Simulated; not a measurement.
# Pb3Br6, a composed functional: a self-consistent calculation at fixed positions

Program: an electronic-structure code (development build), plane waves with its own PAW datasets. The cell is a known structure type with other elements put in, at an estimated volume. It was generated, and needn't be a real material.

## Input

Lengths are in Å, energies in eV and positions fractional. Keys for the starting density, mixing and convergence are left out.

```yaml
crystal:
  lattice:
    - [4.245717, 0.0, 0.0]
    - [-2.122859, 3.676901, 0.0]
    - [0.0, 0.0, 19.506822]
  atoms:
    - { symbol: Pb, position: [0.0, 0.0, 0.0] }
    - { symbol: Pb, position: [0.0, 0.0, 0.33333] }
    - { symbol: Pb, position: [0.66667, 0.33333, 0.66667] }
    - { symbol: Br, position: [0.0, 0.0, 0.579] }
    - { symbol: Br, position: [0.33333, 0.66667, 0.088] }
    - { symbol: Br, position: [0.66667, 0.33333, 0.912] }
    - { symbol: Br, position: [0.33333, 0.66667, 0.755] }
    - { symbol: Br, position: [0.66667, 0.33333, 0.245] }
    - { symbol: Br, position: [0.33333, 0.66667, 0.421] }
kpoints:
  mp_grid: { grid: [3, 3, 1], shift: [0, 0, 0] }
magnetization:
  spin_polarized: false
scf:
  occupations: { method: gaussian, width: 0.0183 }
hamiltonian:
  pseudopotentials: { kind: paw }
  xc:
    exchange: pbe
    correlation: pbe
    exx: { coeff: 0.488, omega: 0.207 }
basis:
  ecutwfc: 420
```

## Result

The hybrid ran on the mesh above. Its free energy and density were then corrected to a 5×5×1 mesh, by adding the change that a PBE run showed between the two meshes.

- Free energy: -52470.2206 eV per cell, -5830.0245 eV per atom (its zero depends on the PAW datasets)
- Valence electrons: 84
- k-points at the start of the run: 3
- Spin: not polarised

Electrons near each atom are the smooth valence density's integral over a sphere (radii in Å: Pb 1.40, Br 1.40). The spheres may overlap, only waves up to 11 Å⁻¹ are summed, and the values aren't ionic charges.

| Atom | Electrons |
|---|---|
| Pb 1 | 11.79 |
| Pb 2 | 11.79 |
| Pb 3 | 11.79 |
| Br 4 | 6.11 |
| Br 5 | 6.11 |
| Br 6 | 6.11 |
| Br 7 | 6.10 |
| Br 8 | 6.10 |
| Br 9 | 6.11 |

Long-wave Fourier components of the smooth valence density, as the integral over the cell of the density times exp(-iG·r), in electrons:

| h k l | d, Å | Re | Im |
|---|---|---|---|
| 0 0 1 | 19.507 | 0.04 | 0.00 |
| 0 0 2 | 9.753 | -0.05 | 0.00 |
| 0 0 3 | 6.502 | 32.1 | 0.00 |
| 0 0 4 | 4.877 | -0.08 | 0.00 |
| 0 0 5 | 3.901 | 0.14 | 0.00 |
| 0 1 0 | 3.677 | 7.39 | -4.27 |
| 1 -1 0 | 3.677 | 7.39 | -4.27 |
| 1 0 0 | 3.677 | 7.39 | 4.27 |
| 0 1 1 | 3.613 | 6.48 | -7.73 |
| 0 1 -1 | 3.613 | -3.48 | 9.46 |
| 1 -1 1 | 3.613 | 6.48 | -7.73 |
| 1 -1 -1 | 3.613 | -3.48 | 9.46 |
| 1 0 1 | 3.613 | -3.48 | -9.46 |
| 1 0 -1 | 3.613 | 6.48 | 7.73 |

This state isn't known to be the ground state.
